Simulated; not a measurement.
# In2Br2, r2SCAN: a self-consistent calculation at fixed positions

Program: an electronic-structure code (development build), plane waves with its own PAW datasets. The cell matches entry 9008982 of the Crystallography Open Database, at 0.989 times its volume per atom.

## Input

Lengths are in Å, energies in eV and positions fractional. Keys for the starting density, mixing and convergence are left out.

```yaml
crystal:
  lattice:
    - [2.22151384, 6.17142523, 0.0]
    - [2.22151384, -6.17142523, 0.0]
    - [0.0, 0.0, -4.71200021]
  atoms:
    - { symbol: In, position: [0.386, 0.614, 0.75] }
    - { symbol: In, position: [0.614, 0.386, 0.25] }
    - { symbol: Br, position: [0.16, 0.84, 0.75] }
    - { symbol: Br, position: [0.84, 0.16, 0.25] }
kpoints:
  mp_grid: { grid: [4, 4, 4], shift: [0.5, 0.5, 0.5] }
magnetization:
  spin_polarized: false
scf:
  occupations: { method: fermi_dirac }
  lower_state_search: "off"
hamiltonian:
  pseudopotentials: { kind: paw }
  xc: r2scan
basis:
  ecutwfc: 500
```

## Result

- Free energy: -16812.3315 eV per cell, -4203.0829 eV per atom (its zero depends on the PAW datasets)
- Energy extrapolated to zero smearing: -16812.3315 eV per cell
- Valence electrons: 40
- k-points at the start of the run: 12
- Spin: not polarised

Electrons near each atom are the smooth valence density's integral over a sphere (radii in Å: In 1.40, Br 1.40). The spheres may overlap, only waves up to 11 Å⁻¹ are summed, and the values aren't ionic charges.

| Atom | Electrons |
|---|---|
| In 1 | 11.26 |
| In 2 | 11.26 |
| Br 3 | 6.09 |
| Br 4 | 6.09 |

Long-wave Fourier components of the smooth valence density, as its integral over the cell times exp(-iG·r), in electrons:

| h k l | d, Å | Re | Im |
|---|---|---|---|
| 1 -1 0 | 6.171 | -1.73 | 0.00 |
| 0 1 0 | 4.180 | -9.53 | 0.00 |
| 1 0 0 | 4.180 | -9.53 | 0.00 |
| 1 -1 1 | 3.745 | -10.3 | 0.00 |
| 1 -1 -1 | 3.745 | 10.3 | 0.00 |
| 0 1 1 | 3.127 | -15.5 | 0.00 |
| 0 1 -1 | 3.127 | 15.5 | 0.00 |
| 1 0 1 | 3.127 | 15.5 | 0.00 |
| 1 0 -1 | 3.127 | -15.5 | 0.00 |
| 2 -2 0 | 3.086 | -18.5 | 0.00 |
| 1 -2 0 | 3.019 | 2.37 | 0.00 |
| 2 -1 0 | 3.019 | 2.37 | 0.00 |
| 2 -2 1 | 2.581 | -6.87 | 0.00 |
| 2 -2 -1 | 2.581 | 6.87 | 0.00 |

This state isn't known to be the ground state.
